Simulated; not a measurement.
# BaBrSePO8, r2SCAN: a self-consistent calculation at fixed positions

Program: an electronic-structure code (development build), plane waves with its own PAW datasets. The cell is a crystal's, with a point defect. It was generated, and needn't be a real material.

## Input

Lengths are in Å, energies in eV and positions fractional. Keys for the starting density, mixing and convergence are left out.

```yaml
crystal:
  lattice:
    - [4.270328, 2.696261, 0.018077]
    - [4.262154, -2.683461, 0.14265]
    - [0.498086, 0.187848, -8.361938]
  atoms:
    - { symbol: Ba, position: [0.993484, 0.012185, 0.00114] }
    - { symbol: Br, position: [0.016584, 0.974971, 0.503842] }
    - { symbol: Se, position: [0.638674, 0.609178, 0.705883] }
    - { symbol: P, position: [0.364207, 0.378184, 0.291605] }
    - { symbol: O, position: [0.757745, 0.279198, 0.685904] }
    - { symbol: O, position: [0.723178, 0.244428, 0.310801] }
    - { symbol: O, position: [0.240927, 0.723523, 0.315478] }
    - { symbol: O, position: [0.277594, 0.778789, 0.690067] }
    - { symbol: O, position: [0.762483, 0.758059, 0.559941] }
    - { symbol: O, position: [0.250901, 0.231788, 0.452516] }
    - { symbol: O, position: [0.69564, 0.684236, 0.885596] }
    - { symbol: O, position: [0.316065, 0.310678, 0.107218] }
kpoints:
  mp_grid: { grid: [4, 4, 2], shift: [0.0, 0.5, 0.5] }
magnetization:
  spin_polarized: false
scf:
  occupations: { method: fermi_dirac, width: 0.0515 }
  lower_state_search: "off"
hamiltonian:
  pseudopotentials: { kind: paw }
  xc: r2scan
basis:
  ecutwfc: 500
```

## Result

- Free energy: -19533.8634 eV per cell, -1627.8219 eV per atom (its zero depends on the PAW datasets)
- Energy extrapolated to zero smearing: -19533.8422 eV per cell
- Valence electrons: 86
- k-points at the start of the run: 16
- Spin: not polarised

Electrons near each atom are the smooth valence density's integral over a sphere (radii in Å: Ba 1.40, Br 1.40, Se 1.40, P 1.39, O 0.95). The spheres may overlap, only waves up to 11 Å⁻¹ are summed, and the values aren't ionic charges.

| Atom | Electrons |
|---|---|
| Ba 1 | 7.26 |
| Br 2 | 6.21 |
| Se 3 | 18.89 |
| P 4 | 7.70 |
| O 5 | 6.03 |
| O 6 | 5.73 |
| O 7 | 5.83 |
| O 8 | 5.84 |
| O 9 | 5.80 |
| O 10 | 5.66 |
| O 11 | 5.83 |
| O 12 | 5.74 |

Long-wave Fourier components of the smooth valence density, as its integral over the cell times exp(-iG·r), in electrons:

| h k l | d, Å | Re | Im |
|---|---|---|---|
| 0 0 1 | 8.363 | -13.8 | 10.9 |
| 1 0 0 | 4.549 | -4.85 | 7.64 |
| 0 1 0 | 4.546 | -5.80 | 6.17 |
| 1 1 0 | 4.263 | 11.9 | -10.4 |
| 0 0 2 | 4.182 | -8.09 | -5.94 |
| 1 0 1 | 4.101 | -19.3 | -7.08 |
| 0 1 -1 | 4.023 | 19.7 | 4.22 |
| 0 1 1 | 3.966 | -18.1 | -9.62 |
| 1 0 -1 | 3.899 | 20.8 | 4.25 |
| 1 1 1 | 3.862 | 20.2 | 2.27 |
| 1 1 -1 | 3.737 | -24.6 | 3.19 |
| 1 0 2 | 3.175 | 16.3 | -4.01 |
| 0 1 -2 | 3.104 | 13.7 | -8.64 |
| 0 1 2 | 3.052 | 15.4 | -2.25 |

This state isn't known to be the ground state.
